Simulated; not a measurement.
# Ce4H4Ge4Pt4, r2SCAN: a self-consistent calculation at fixed positions

Program: an electronic-structure code (development build), plane waves with its own PAW datasets. The cell is a slab in vacuum. It was generated, and needn't be a real material.

## Input

Lengths are in Å, energies in eV and positions fractional. Keys for the starting density, mixing and convergence are left out.

```yaml
crystal:
  lattice:
    - [7.718977, 0.0, 0.0]
    - [-0.000218, 4.038572, 0.0]
    - [0.0, 0.0, 15.130389]
  atoms:
    - { symbol: Ce, position: [0.671026, 0.26336, 0.200156] }
    - { symbol: Ce, position: [0.684578, 0.173605, 0.463278] }
    - { symbol: Ce, position: [0.338598, 0.745434, 0.064403] }
    - { symbol: Ce, position: [0.328125, 0.762751, 0.340362] }
    - { symbol: H, position: [0.511212, 0.285079, 0.072302] }
    - { symbol: H, position: [0.516893, 0.255674, 0.348928] }
    - { symbol: H, position: [0.515823, 0.748775, 0.206545] }
    - { symbol: H, position: [0.471392, 0.755896, 0.491045] }
    - { symbol: Ge, position: [0.169279, 0.216454, 0.190177] }
    - { symbol: Ge, position: [0.158643, 0.261718, 0.474863] }
    - { symbol: Ge, position: [0.858942, 0.763576, 0.091482] }
    - { symbol: Ge, position: [0.812451, 0.782716, 0.331402] }
    - { symbol: Pt, position: [0.985141, 0.75535, 0.192707] }
    - { symbol: Pt, position: [0.012254, 0.772454, 0.472553] }
    - { symbol: Pt, position: [0.968246, 0.206522, 0.057095] }
    - { symbol: Pt, position: [0.985318, 0.225352, 0.32627] }
kpoints:
  mp_grid: { grid: [3, 5, 1], shift: [0.5, 0.0, 0.0] }
magnetization:
  spin_polarized: false
scf:
  occupations: { method: gaussian, width: 0.0106 }
  lower_state_search: standard
hamiltonian:
  pseudopotentials: { kind: paw }
  xc: r2scan
basis:
  ecutwfc: 500
```

## Result

- Free energy: -93780.3365 eV per cell, -5861.2710 eV per atom (its zero depends on the PAW datasets)
- Energy extrapolated to zero smearing: -93780.3359 eV per cell
- Valence electrons: 180
- k-points at the start of the run: 8
- Spin: not polarised

Electrons near each atom are the smooth valence density's integral over a sphere (radii in Å: Ce 1.40, H 0.66, Ge 1.40, Pt 1.40). The spheres may overlap, only waves up to 11 Å⁻¹ are summed, and the values aren't ionic charges.

| Atom | Electrons |
|---|---|
| Ce 1 | 9.37 |
| Ce 2 | 9.31 |
| Ce 3 | 9.24 |
| Ce 4 | 9.25 |
| H 5 | 0.66 |
| H 6 | 0.68 |
| H 7 | 0.67 |
| H 8 | 0.62 |
| Ge 9 | 13.41 |
| Ge 10 | 13.28 |
| Ge 11 | 15.70 |
| Ge 12 | 13.62 |
| Pt 13 | 18.20 |
| Pt 14 | 17.22 |
| Pt 15 | 17.46 |
| Pt 16 | 17.40 |

Long-wave Fourier components of the smooth valence density, as its integral over the cell times exp(-iG·r), in electrons:

| h k l | d, Å | Re | Im |
|---|---|---|---|
| 0 0 1 | 15.130 | -10.2 | -106 |
| 1 0 0 | 7.719 | 70.1 | 5.74 |
| 0 0 2 | 7.565 | 11.4 | -8.13 |
| 1 0 1 | 6.876 | 4.80 | -35.3 |
| 1 0 -1 | 6.876 | -9.67 | 44.7 |
| 1 0 2 | 5.403 | 5.97 | -12.3 |
| 1 0 -2 | 5.403 | 7.56 | 0.84 |
| 0 0 3 | 5.043 | -18.2 | -33.4 |
| 1 0 3 | 4.222 | -6.96 | -1.91 |
| 1 0 -3 | 4.222 | -13.7 | 24.2 |
| 0 1 0 | 4.039 | 15.6 | 1.27 |
| 0 1 1 | 3.902 | 0.75 | -7.38 |
| 0 1 -1 | 3.902 | -4.05 | 10.2 |
| 2 0 0 | 3.860 | 19.4 | 8.00 |

This state isn't known to be the ground state.
